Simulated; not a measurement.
# CaB3, r2SCAN: a self-consistent calculation at fixed positions

Program: an electronic-structure code (development build), plane waves with its own PAW datasets. The cell is a known structure type with other elements put in, then strained and with its atoms displaced. It was generated, and needn't be a real material.

## Input

Lengths are in Å, energies in eV and positions fractional. Keys for the starting density, mixing and convergence are left out.

```yaml
crystal:
  lattice:
    - [3.574352, 0.005573, 0.009202]
    - [0.005573, 3.542686, -0.002945]
    - [0.009202, -0.002945, 3.564538]
  atoms:
    - { symbol: Ca, position: [0.00061, 0.005394, 0.008074] }
    - { symbol: B, position: [0.994861, 0.50582, 0.505044] }
    - { symbol: B, position: [0.506941, 0.978218, 0.507244] }
    - { symbol: B, position: [0.50417, 0.496835, 0.983392] }
kpoints:
  mp_grid: { grid: [5, 5, 5], shift: [0.0, 0.5, 0.0] }
magnetization:
  spin_polarized: false
scf:
  occupations: { method: fermi_dirac }
  lower_state_search: "off"
hamiltonian:
  pseudopotentials: { kind: paw }
  xc: r2scan
basis:
  ecutwfc: 500
```

## Result

- Free energy: -2285.1422 eV per cell, -571.2856 eV per atom (its zero depends on the PAW datasets)
- Energy extrapolated to zero smearing: -2285.1237 eV per cell
- Valence electrons: 19
- k-points at the start of the run: 63
- Spin: not polarised

Electrons near each atom are the smooth valence density's integral over a sphere (radii in Å: Ca 1.40, B 1.15). The spheres may overlap, only waves up to 11 Å⁻¹ are summed, and the values aren't ionic charges.

| Atom | Electrons |
|---|---|
| Ca 1 | 9.14 |
| B 2 | 2.34 |
| B 3 | 2.34 |
| B 4 | 2.34 |

Long-wave Fourier components of the smooth valence density, as its integral over the cell times exp(-iG·r), in electrons:

| h k l | d, Å | Re | Im |
|---|---|---|---|
| 1 0 0 | 3.574 | 4.96 | 0.14 |
| 0 0 1 | 3.564 | 4.94 | -0.04 |
| 0 1 0 | 3.543 | 4.90 | 0.02 |
| 1 0 1 | 2.530 | 3.93 | -0.42 |
| 1 1 0 | 2.520 | 3.91 | -0.26 |
| 1 0 -1 | 2.518 | 3.93 | 0.28 |
| 0 1 -1 | 2.515 | 3.93 | -0.02 |
| 1 -1 0 | 2.512 | 3.92 | 0.20 |
| 0 1 1 | 2.511 | 3.90 | -0.65 |
| 1 1 1 | 2.060 | 5.01 | -0.28 |
| 1 -1 1 | 2.058 | 5.00 | -0.14 |
| 1 1 -1 | 2.055 | 4.99 | 0.07 |
| 1 -1 -1 | 2.049 | 4.94 | 0.21 |
| 2 0 0 | 1.787 | 3.53 | -0.03 |

This state isn't known to be the ground state.
